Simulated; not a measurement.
# F6KCuCs2, PBE: a self-consistent calculation at fixed positions

Program: an electronic-structure code (development build), plane waves with its own PAW datasets. The cell is a known structure type with other elements put in, at an estimated volume. It was generated, and needn't be a real material.

## Input

Lengths are in Å, energies in eV and positions fractional. Keys for the starting density, mixing and convergence are left out.

```yaml
crystal:
  lattice:
    - [0.0, 4.602869, 4.602869]
    - [4.602869, 0.0, 4.602869]
    - [4.602869, 4.602869, 0.0]
  atoms:
    - { symbol: F, position: [0.77, 0.23, 0.23] }
    - { symbol: F, position: [0.23, 0.77, 0.23] }
    - { symbol: F, position: [0.23, 0.77, 0.77] }
    - { symbol: F, position: [0.77, 0.23, 0.77] }
    - { symbol: F, position: [0.23, 0.23, 0.77] }
    - { symbol: F, position: [0.77, 0.77, 0.23] }
    - { symbol: K, position: [0.5, 0.5, 0.5] }
    - { symbol: Cu, position: [0.0, 0.0, 0.0] }
    - { symbol: Cs, position: [0.25, 0.25, 0.25] }
    - { symbol: Cs, position: [0.75, 0.75, 0.75] }
kpoints:
  mp_grid: { grid: [4, 4, 4], shift: [0.0, 0.0, 0.0] }
magnetization:
  spin_polarized: false
scf:
  occupations: { method: fermi_dirac }
  lower_state_search: "off"
hamiltonian:
  pseudopotentials: { kind: paw }
  xc: pbe
basis:
  ecutwfc: 420
```

## Result

- Free energy: -24359.9274 eV per cell, -2435.9927 eV per atom (its zero depends on the PAW datasets)
- Energy extrapolated to zero smearing: -24359.7949 eV per cell
- Valence electrons: 88
- k-points at the start of the run: 8
- Spin: not polarised

Electrons near each atom are the smooth valence density's integral over a sphere (radii in Å: F 0.96, K 1.40, Cu 1.40, Cs 1.40). The spheres may overlap, only waves up to 11 Å⁻¹ are summed, and the values aren't ionic charges.

| Atom | Electrons |
|---|---|
| F 1 | 6.62 |
| F 2 | 6.62 |
| F 3 | 6.62 |
| F 4 | 6.62 |
| F 5 | 6.62 |
| F 6 | 6.62 |
| K 7 | 7.87 |
| Cu 8 | 18.15 |
| Cs 9 | 6.69 |
| Cs 10 | 6.69 |

Long-wave Fourier components of the smooth valence density, as its integral over the cell times exp(-iG·r), in electrons:

| h k l | d, Å | Re | Im |
|---|---|---|---|
| 0 1 0 | 5.315 | 14.7 | 0.00 |
| 1 0 0 | 5.315 | 14.7 | 0.00 |
| 0 0 1 | 5.315 | 14.7 | 0.00 |
| 1 1 1 | 5.315 | 14.7 | 0.00 |
| 0 1 1 | 4.603 | 25.5 | 0.00 |
| 1 0 1 | 4.603 | 25.5 | 0.00 |
| 1 1 0 | 4.603 | 25.5 | 0.00 |
| 1 2 1 | 3.255 | 16.4 | 0.00 |
| 1 -1 0 | 3.255 | 16.4 | 0.00 |
| 2 1 1 | 3.255 | 16.4 | 0.00 |
| 0 1 -1 | 3.255 | 16.4 | 0.00 |
| 1 0 -1 | 3.255 | 16.4 | 0.00 |
| 1 1 2 | 3.255 | 16.4 | 0.00 |
| 0 2 1 | 2.776 | 7.83 | 0.00 |

This state isn't known to be the ground state.
